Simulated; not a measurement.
# Tl4Sc2Se6, a composed functional: a self-consistent calculation at fixed positions

Program: an electronic-structure code (development build), plane waves with its own PAW datasets. The cell is a known structure type with other elements put in, at an estimated volume. It was generated, and needn't be a real material.

## Input

Lengths are in Å, energies in eV and positions fractional. Keys for the starting density, mixing and convergence are left out.

```yaml
crystal:
  lattice:
    - [8.204674, 0.0, 0.0]
    - [0.0, 3.905129, 0.0]
    - [-1.383025, 0.0, 10.59803]
  atoms:
    - { symbol: Tl, position: [0.06445, 0.25, 0.65805] }
    - { symbol: Tl, position: [0.93555, 0.75, 0.34195] }
    - { symbol: Tl, position: [0.74973, 0.25, 0.00293] }
    - { symbol: Tl, position: [0.25027, 0.75, 0.99707] }
    - { symbol: Sc, position: [0.4096, 0.25, 0.33423] }
    - { symbol: Sc, position: [0.5904, 0.75, 0.66577] }
    - { symbol: Se, position: [0.13036, 0.25, 0.19044] }
    - { symbol: Se, position: [0.86964, 0.75, 0.80956] }
    - { symbol: Se, position: [0.45271, 0.25, 0.78917] }
    - { symbol: Se, position: [0.54729, 0.75, 0.21083] }
    - { symbol: Se, position: [0.69076, 0.25, 0.51355] }
    - { symbol: Se, position: [0.30924, 0.75, 0.48645] }
kpoints:
  mp_grid: { grid: [3, 5, 2], shift: [0.0, 0.5, 0.0] }
magnetization:
  spin_polarized: false
scf:
  occupations: { method: fermi_dirac, width: 0.0151 }
  lower_state_search: "off"
hamiltonian:
  pseudopotentials: { kind: paw }
  xc: { exchange: r2scan, correlation: pbesol }
basis:
  ecutwfc: 500
```

## Result

- Free energy: -83096.8508 eV per cell, -6924.7376 eV per atom (its zero depends on the PAW datasets)
- Energy extrapolated to zero smearing: -83096.8472 eV per cell
- Valence electrons: 170
- k-points at the start of the run: 12
- Spin: not polarised

Electrons near each atom are the smooth valence density's integral over a sphere (radii in Å: Tl 1.40, Sc 1.40, Se 1.40). The spheres may overlap, only waves up to 11 Å⁻¹ are summed, and the values aren't ionic charges.

| Atom | Electrons |
|---|---|
| Tl 1 | 11.14 |
| Tl 2 | 11.14 |
| Tl 3 | 11.13 |
| Tl 4 | 11.13 |
| Sc 5 | 9.47 |
| Sc 6 | 9.47 |
| Se 7 | 15.02 |
| Se 8 | 15.02 |
| Se 9 | 15.04 |
| Se 10 | 15.04 |
| Se 11 | 15.08 |
| Se 12 | 15.08 |

Long-wave Fourier components of the smooth valence density, as its integral over the cell times exp(-iG·r), in electrons:

| h k l | d, Å | Re | Im |
|---|---|---|---|
| 0 0 1 | 10.598 | -11.3 | 0.00 |
| 1 0 0 | 8.136 | -14.6 | 0.00 |
| 1 0 -1 | 6.899 | 23.1 | 0.00 |
| 1 0 1 | 6.084 | -6.86 | 0.00 |
| 0 0 2 | 5.299 | -14.0 | 0.00 |
| 1 0 -2 | 4.729 | 3.19 | 0.00 |
| 1 0 2 | 4.199 | -4.43 | 0.00 |
| 2 0 0 | 4.068 | 1.55 | 0.00 |
| 2 0 -1 | 3.974 | 9.38 | 0.00 |
| 0 1 1 | 3.664 | 4.19 | 0.00 |
| 0 1 -1 | 3.664 | -4.19 | 0.00 |
| 2 0 1 | 3.643 | -16.8 | 0.00 |
| 0 0 3 | 3.533 | -15.1 | 0.00 |
| 2 0 -2 | 3.450 | -9.79 | 0.00 |

This state isn't known to be the ground state.
